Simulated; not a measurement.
# BaAlGeH, BLYP: a self-consistent calculation at fixed positions

Program: an electronic-structure code (development build), plane waves with its own PAW datasets. The cell is strained, with displaced atoms. It was generated, and needn't be a real material.

## Input

Lengths are in Å, energies in eV and positions fractional. Keys for the starting density, mixing and convergence are left out.

```yaml
crystal:
  lattice:
    - [2.163778, 3.774701, 0.046893]
    - [-2.156953, 3.770761, 0.038006]
    - [0.01067, 0.058845, 5.289011]
  atoms:
    - { symbol: Ba, position: [0.994603, 0.003487, 0.002603] }
    - { symbol: Al, position: [0.670028, 0.666004, 0.528969] }
    - { symbol: Ge, position: [0.32863, 0.345156, 0.448037] }
    - { symbol: H, position: [0.658243, 0.665505, 0.876189] }
kpoints:
  mp_grid: { grid: [5, 5, 4], shift: [0.5, 0.0, 0.5] }
magnetization:
  spin_polarized: false
scf:
  occupations: { method: cold, width: 0.0129 }
  lower_state_search: "off"
hamiltonian:
  pseudopotentials: { kind: paw }
  xc: blyp
basis:
  ecutwfc: 420
```

## Result

- Free energy: -10832.2342 eV per cell, -2708.0586 eV per atom (its zero depends on the PAW datasets)
- Energy extrapolated to zero smearing: -10832.2342 eV per cell
- Valence electrons: 28
- k-points at the start of the run: 50
- Spin: not polarised

Electrons near each atom are the smooth valence density's integral over a sphere (radii in Å: Ba 1.40, Al 1.40, Ge 1.40, H 0.66). The spheres may overlap, only waves up to 11 Å⁻¹ are summed, and the values aren't ionic charges.

| Atom | Electrons |
|---|---|
| Ba 1 | 7.38 |
| Al 2 | 2.17 |
| Ge 3 | 13.08 |
| H 4 | 0.70 |

Long-wave Fourier components of the smooth valence density, as its integral over the cell times exp(-iG·r), in electrons:

| h k l | d, Å | Re | Im |
|---|---|---|---|
| 0 0 1 | 5.288 | -5.99 | -3.08 |
| 1 1 0 | 3.772 | -1.16 | 8.19 |
| 1 0 0 | 3.752 | -1.38 | -7.90 |
| 0 1 0 | 3.747 | -2.34 | -7.56 |
| 1 1 1 | 3.104 | 11.5 | -7.23 |
| 1 0 1 | 3.081 | 4.64 | 9.47 |
| 0 1 1 | 3.068 | 5.63 | 9.06 |
| 0 1 -1 | 3.046 | 11.9 | 6.25 |
| 1 0 -1 | 3.039 | 11.2 | 7.22 |
| 1 1 -1 | 3.039 | 4.43 | -9.37 |
| 0 0 2 | 2.644 | 9.93 | 5.99 |
| 1 1 2 | 2.188 | -4.99 | 2.98 |
| 1 0 2 | 2.176 | 2.19 | -7.94 |
| 2 1 0 | 2.175 | 9.66 | 0.02 |

This state isn't known to be the ground state.
